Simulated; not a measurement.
# F6KVCs2, PBE: a self-consistent calculation at fixed positions

Program: an electronic-structure code (development build), plane waves with its own PAW datasets. The cell matches entry 1534152 of the Crystallography Open Database, at 1.038 times its volume per atom.

## Input

Lengths are in Å, energies in eV and positions fractional. Keys for the starting density, mixing and convergence are left out.

```yaml
crystal:
  lattice:
    - [0.0, 4.579945, 4.579945]
    - [4.579945, 0.0, 4.579945]
    - [4.579945, 4.579945, 0.0]
  atoms:
    - { symbol: F, position: [0.785, 0.215, 0.215] }
    - { symbol: F, position: [0.215, 0.785, 0.215] }
    - { symbol: F, position: [0.215, 0.785, 0.785] }
    - { symbol: F, position: [0.785, 0.215, 0.785] }
    - { symbol: F, position: [0.215, 0.215, 0.785] }
    - { symbol: F, position: [0.785, 0.785, 0.215] }
    - { symbol: K, position: [0.5, 0.5, 0.5] }
    - { symbol: V, position: [0.0, 0.0, 0.0] }
    - { symbol: Cs, position: [0.25, 0.25, 0.25] }
    - { symbol: Cs, position: [0.75, 0.75, 0.75] }
kpoints:
  mp_grid: { grid: [4, 4, 4], shift: [0.0, 0.0, 0.0] }
magnetization:
  spin_polarized: false
scf:
  occupations: { method: fermi_dirac }
  lower_state_search: "off"
hamiltonian:
  pseudopotentials: { kind: paw }
  xc: pbe
basis:
  ecutwfc: 420
```

## Result

- Free energy: -20653.4794 eV per cell, -2065.3479 eV per atom (its zero depends on the PAW datasets)
- Energy extrapolated to zero smearing: -20653.2901 eV per cell
- Valence electrons: 82
- k-points at the start of the run: 8
- Spin: not polarised

Electrons near each atom are the smooth valence density's integral over a sphere (radii in Å: F 0.96, K 1.40, V 1.40, Cs 1.40). The spheres may overlap, only waves up to 11 Å⁻¹ are summed, and the values aren't ionic charges.

| Atom | Electrons |
|---|---|
| F 1 | 6.70 |
| F 2 | 6.70 |
| F 3 | 6.70 |
| F 4 | 6.70 |
| F 5 | 6.70 |
| F 6 | 6.70 |
| K 7 | 7.88 |
| V 8 | 12.76 |
| Cs 9 | 6.69 |
| Cs 10 | 6.69 |

Long-wave Fourier components of the smooth valence density, as its integral over the cell times exp(-iG·r), in electrons:

| h k l | d, Å | Re | Im |
|---|---|---|---|
| 0 1 0 | 5.288 | 12.3 | 0.00 |
| 1 0 0 | 5.288 | 12.3 | 0.00 |
| 1 1 1 | 5.288 | 12.3 | 0.00 |
| 0 0 1 | 5.288 | 12.3 | 0.00 |
| 0 1 1 | 4.580 | 20.2 | 0.00 |
| 1 0 1 | 4.580 | 20.2 | 0.00 |
| 1 1 0 | 4.580 | 20.2 | 0.00 |
| 1 2 1 | 3.239 | 11.6 | 0.00 |
| 1 -1 0 | 3.239 | 11.6 | 0.00 |
| 2 1 1 | 3.239 | 11.6 | 0.00 |
| 0 1 -1 | 3.239 | 11.6 | 0.00 |
| 1 0 -1 | 3.239 | 11.6 | 0.00 |
| 1 1 2 | 3.239 | 11.6 | 0.00 |
| 0 2 1 | 2.762 | 1.19 | 0.00 |

This state isn't known to be the ground state.
